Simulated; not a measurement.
# Ag2Gd2, PBE: a self-consistent calculation at fixed positions

Program: an electronic-structure code (development build), plane waves with its own PAW datasets. The cell matches entry 1509359 of the Crystallography Open Database, at 1.041 times its volume per atom.

## Input

Lengths are in Å, energies in eV and positions fractional. Keys for the starting density, mixing and convergence are left out.

```yaml
crystal:
  lattice:
    - [7.40548094, 0.0, 0.0]
    - [0.0, 3.70274047, 0.0]
    - [0.0, 0.0, 3.70274047]
  atoms:
    - { symbol: Ag, position: [0.0, 0.0, 0.0] }
    - { symbol: Ag, position: [0.5, 0.0, 0.0] }
    - { symbol: Gd, position: [0.25, 0.5, 0.5] }
    - { symbol: Gd, position: [0.75, 0.5, 0.5] }
kpoints:
  mp_grid: { grid: [3, 5, 5], shift: [0.0, 0.0, 0.0] }
magnetization:
  spin_polarized: true
scf:
  occupations: { method: fermi_dirac }
hamiltonian:
  pseudopotentials: { kind: paw }
  xc: pbe
basis:
  ecutwfc: 420
```

## Result

- Free energy: -33846.8964 eV per cell, -8461.7241 eV per atom (its zero depends on the PAW datasets)
- Energy extrapolated to zero smearing: -33846.8103 eV per cell
- Valence electrons: 74
- k-points at the start of the run: 12
- Spin: collinear
- Total spin moment of the cell: about 14.3 μB

Electrons near each atom are the smooth valence density's integral over a sphere (radii in Å: Ag 1.40, Gd 1.40). The spheres may overlap, only waves up to 11 Å⁻¹ are summed, and the values aren't ionic charges. The spin moments are the program's own, from other spheres that don't overlap.

| Atom | Electrons | Spin moment, μB |
|---|---|---|
| Ag 1 | 18.09 | 0.01 |
| Ag 2 | 18.09 | 0.01 |
| Gd 3 | 15.65 | 6.97 |
| Gd 4 | 15.65 | 6.97 |

Long-wave Fourier components of the smooth valence density, as its integral over the cell times exp(-iG·r), in electrons:

| h k l | d, Å | Re | Im |
|---|---|---|---|
| 0 0 1 | 3.703 | 4.55 | 0.00 |
| 0 1 0 | 3.703 | 4.55 | 0.00 |
| 2 0 0 | 3.703 | 4.56 | 0.00 |
| 0 1 1 | 2.618 | 40.8 | 0.00 |
| 0 1 -1 | 2.618 | 40.8 | 0.00 |
| 2 0 1 | 2.618 | 40.8 | 0.00 |
| 2 0 -1 | 2.618 | 40.8 | 0.00 |
| 2 1 0 | 2.618 | 40.8 | 0.00 |
| 2 -1 0 | 2.618 | 40.8 | 0.00 |
| 2 1 1 | 2.138 | 3.46 | 0.00 |
| 2 1 -1 | 2.138 | 3.46 | 0.00 |
| 2 -1 1 | 2.138 | 3.46 | 0.00 |
| 2 -1 -1 | 2.138 | 3.46 | 0.00 |
| 0 0 2 | 1.851 | 26.3 | 0.00 |

This state isn't known to be the ground state.
